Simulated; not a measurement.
# Sm2Te6, PBE +U: a self-consistent calculation at fixed positions

Program: an electronic-structure code (development build), plane waves with its own PAW datasets. The cell matches entry 4110943 of the Crystallography Open Database, at 0.993 times its volume per atom.

## Input

Lengths are in Å, energies in eV and positions fractional. Keys for the starting density, mixing and convergence are left out.

```yaml
crystal:
  lattice:
    - [2.16172041, 12.8048381, 0.0]
    - [2.16172041, -12.8048381, 0.0]
    - [0.0, 0.0, -4.336109]
  atoms:
    - { symbol: Sm, position: [0.16959, 0.83041, 0.75], spin: 5.0 }
    - { symbol: Sm, position: [0.83041, 0.16959, 0.25], spin: -5.0 }
    - { symbol: Te, position: [0.29533, 0.70467, 0.75] }
    - { symbol: Te, position: [0.70467, 0.29533, 0.25] }
    - { symbol: Te, position: [0.429, 0.571, 0.25] }
    - { symbol: Te, position: [0.571, 0.429, 0.75] }
    - { symbol: Te, position: [0.07094, 0.92906, 0.25] }
    - { symbol: Te, position: [0.92906, 0.07094, 0.75] }
kpoints:
  mp_grid: { grid: [4, 4, 4], shift: [0.5, 0.5, 0.0] }
magnetization:
  spin_polarized: true
scf:
  occupations: { method: fermi_dirac }
hamiltonian:
  pseudopotentials: { kind: paw }
  xc: pbe
  hubbard:
    projectors: all-electron-ortho-atomic
    sites: [{ species: Sm, l: f, u_eff: 7.36 }]
basis:
  ecutwfc: 420
```

## Result

- Free energy: -58373.4684 eV per cell, -7296.6835 eV per atom (its zero depends on the PAW datasets)
- Energy extrapolated to zero smearing: -58373.4390 eV per cell
- Valence electrons: 128
- k-points at the start of the run: 32 (the crystal's symmetry wasn't imposed)
- Spin: collinear
- Total spin moment of the cell: about 0.0 μB

Electrons near each atom are the smooth valence density's integral over a sphere (radii in Å: Sm 1.40, Te 1.40). The spheres may overlap, only waves up to 11 Å⁻¹ are summed, and the values aren't ionic charges. The spin moments are the program's own, from other spheres that don't overlap.

| Atom | Electrons | Spin moment, μB |
|---|---|---|
| Sm 1 | 13.55 | 5.13 |
| Sm 2 | 13.54 | -5.13 |
| Te 3 | 14.22 | 0.04 |
| Te 4 | 14.22 | -0.04 |
| Te 5 | 14.05 | 0.02 |
| Te 6 | 14.05 | -0.02 |
| Te 7 | 14.05 | -0.02 |
| Te 8 | 14.05 | 0.02 |

Long-wave Fourier components of the smooth valence density, as its integral over the cell times exp(-iG·r), in electrons:

| h k l | d, Å | Re | Im |
|---|---|---|---|
| 1 -1 0 | 12.805 | -3.53 | 0.00 |
| 2 -2 0 | 6.402 | -11.7 | 0.00 |
| 3 -3 0 | 4.268 | -16.8 | 0.00 |
| 0 1 0 | 4.263 | 4.07 | 0.00 |
| 1 0 0 | 4.263 | 4.07 | 0.00 |
| 1 -1 1 | 4.107 | 5.83 | 0.00 |
| 1 -1 -1 | 4.107 | -5.83 | 0.00 |
| 1 -2 0 | 3.857 | -3.79 | 0.00 |
| 2 -1 0 | 3.857 | -3.79 | 0.00 |
| 2 -2 1 | 3.590 | 1.77 | 0.00 |
| 2 -2 -1 | 3.590 | -1.77 | 0.00 |
| 2 -3 0 | 3.304 | -9.44 | 0.00 |
| 3 -2 0 | 3.304 | -9.44 | 0.00 |
| 4 -4 0 | 3.201 | -59.7 | 0.00 |

This state isn't known to be the ground state. An open f shell has many self-consistent states, and a run often ends in a higher one.
